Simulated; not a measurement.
# Sn2NdAu2, PBE: a self-consistent calculation at fixed positions

Program: an electronic-structure code (development build), plane waves with its own PAW datasets. The cell is a known structure type with other elements put in, then strained and with its atoms displaced. It was generated, and needn't be a real material.

## Input

Lengths are in Å, energies in eV and positions fractional. Keys for the starting density, mixing and convergence are left out.

```yaml
crystal:
  lattice:
    - [0.057494, 4.81487, -0.039371]
    - [4.547948, 0.057494, 0.044246]
    - [2.251965, 2.481346, -5.178575]
  atoms:
    - { symbol: Sn, position: [0.394474, 0.398216, 0.243963] }
    - { symbol: Sn, position: [0.618928, 0.620426, 0.763023] }
    - { symbol: Nd, position: [0.994671, 0.010852, 0.001284] }
    - { symbol: Au, position: [0.768575, 0.263329, 0.504539] }
    - { symbol: Au, position: [0.266617, 0.77616, 0.49404] }
kpoints:
  mp_grid: { grid: [4, 4, 4], shift: [0.0, 0.0, 0.5] }
magnetization:
  spin_polarized: false
scf:
  occupations: { method: fermi_dirac }
  lower_state_search: "off"
hamiltonian:
  pseudopotentials: { kind: paw }
  xc: pbe
basis:
  ecutwfc: 420
```

## Result

- Free energy: -45678.1846 eV per cell, -9135.6369 eV per atom (its zero depends on the PAW datasets)
- Energy extrapolated to zero smearing: -45677.8499 eV per cell
- Valence electrons: 80
- k-points at the start of the run: 32
- Spin: not polarised

Electrons near each atom are the smooth valence density's integral over a sphere (radii in Å: Sn 1.40, Nd 1.40, Au 1.40). The spheres may overlap, only waves up to 11 Å⁻¹ are summed, and the values aren't ionic charges.

| Atom | Electrons |
|---|---|
| Sn 1 | 12.59 |
| Sn 2 | 12.57 |
| Nd 3 | 11.46 |
| Au 4 | 17.99 |
| Au 5 | 17.99 |

Long-wave Fourier components of the smooth valence density, as its integral over the cell times exp(-iG·r), in electrons:

| h k l | d, Å | Re | Im |
|---|---|---|---|
| 0 0 1 | 5.180 | -20.2 | -0.26 |
| 1 0 1 | 4.394 | -6.37 | 1.31 |
| 1 0 0 | 4.337 | -6.48 | 0.98 |
| 0 1 0 | 4.194 | -5.53 | 0.16 |
| 0 1 1 | 4.133 | -5.27 | 0.47 |
| 1 1 1 | 3.347 | 0.00 | 3.39 |
| 1 -1 0 | 3.265 | -0.54 | 0.68 |
| 1 0 2 | 2.829 | 18.1 | -0.96 |
| 1 1 0 | 2.814 | 30.0 | -5.60 |
| 1 1 2 | 2.808 | 26.7 | -5.13 |
| 1 -1 1 | 2.795 | 28.8 | 0.95 |
| 1 0 -1 | 2.783 | 15.6 | -0.01 |
| 0 1 -1 | 2.776 | 13.3 | -0.48 |
| 1 -1 -1 | 2.730 | 27.9 | 0.86 |

This state isn't known to be the ground state.
